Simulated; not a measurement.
# PbNCa3MgO2H2, PBE: a self-consistent calculation at fixed positions

Program: an electronic-structure code (development build), plane waves with its own PAW datasets. The cell is a stack of two films. It was generated, and needn't be a real material.

## Input

Lengths are in Å, energies in eV and positions fractional. Keys for the starting density, mixing and convergence are left out.

```yaml
crystal:
  lattice:
    - [4.687456, -0.029347, 0.014999]
    - [0.031378, -5.120194, 0.035904]
    - [0.022106, -0.049493, 7.20822]
  atoms:
    - { symbol: Pb, position: [0.897409, 0.175546, 0.171288] }
    - { symbol: "N", position: [0.423207, 0.671155, 0.498633] }
    - { symbol: Ca, position: [0.918844, 0.680434, 0.158852] }
    - { symbol: Ca, position: [0.426715, 0.149379, 0.162173] }
    - { symbol: Ca, position: [0.913313, 0.157838, 0.515866] }
    - { symbol: Mg, position: [0.828223, 0.201394, 0.846424] }
    - { symbol: O, position: [0.614798, 0.870788, 0.837828] }
    - { symbol: O, position: [0.042533, 0.542257, 0.831783] }
    - { symbol: H, position: [0.432373, 0.831259, 0.851438] }
    - { symbol: H, position: [0.261767, 0.567808, 0.851799] }
kpoints:
  mp_grid: { grid: [4, 4, 3], shift: [0.5, 0.5, 0.0] }
magnetization:
  spin_polarized: false
scf:
  occupations: { method: fermi_dirac, width: 0.0229 }
  lower_state_search: "off"
hamiltonian:
  pseudopotentials: { kind: paw }
  xc: pbe
total_charge: 1
basis:
  ecutwfc: 420
```

## Result

- Free energy: -20826.0810 eV per cell, -2082.6081 eV per atom (its zero depends on the PAW datasets)
- Energy extrapolated to zero smearing: -20826.0730 eV per cell
- Valence electrons: 72
- k-points at the start of the run: 24
- Spin: not polarised

Electrons near each atom are the smooth valence density's integral over a sphere (radii in Å: Pb 1.40, N 1.02, Ca 1.40, Mg 1.40, O 0.95, H 0.66). The spheres may overlap, only waves up to 11 Å⁻¹ are summed, and the values aren't ionic charges.

| Atom | Electrons |
|---|---|
| Pb 1 | 13.00 |
| N 2 | 4.18 |
| Ca 3 | 8.70 |
| Ca 4 | 9.12 |
| Ca 5 | 8.56 |
| Mg 6 | 9.53 |
| O 7 | 5.85 |
| O 8 | 5.69 |
| H 9 | 1.30 |
| H 10 | 0.87 |

Long-wave Fourier components of the smooth valence density, as its integral over the cell times exp(-iG·r), in electrons:

| h k l | d, Å | Re | Im |
|---|---|---|---|
| 0 0 1 | 7.208 | 13.8 | -6.10 |
| 0 1 0 | 5.120 | 9.07 | -13.2 |
| 1 0 0 | 4.687 | 15.2 | 17.1 |
| 0 1 1 | 4.201 | -4.23 | -7.24 |
| 0 1 -1 | 4.147 | 7.36 | 1.38 |
| 1 0 1 | 3.940 | 2.10 | 3.57 |
| 1 0 -1 | 3.918 | 5.44 | 8.42 |
| 0 0 2 | 3.604 | -8.24 | -3.21 |
| 1 1 0 | 3.478 | 4.18 | -1.45 |
| 1 -1 0 | 3.436 | -12.9 | 17.3 |
| 1 1 1 | 3.150 | -8.64 | 7.12 |
| 1 1 -1 | 3.116 | -11.9 | 5.19 |
| 1 -1 -1 | 3.107 | 5.50 | 1.34 |
| 1 -1 1 | 3.096 | -19.1 | -12.9 |

This state isn't known to be the ground state.
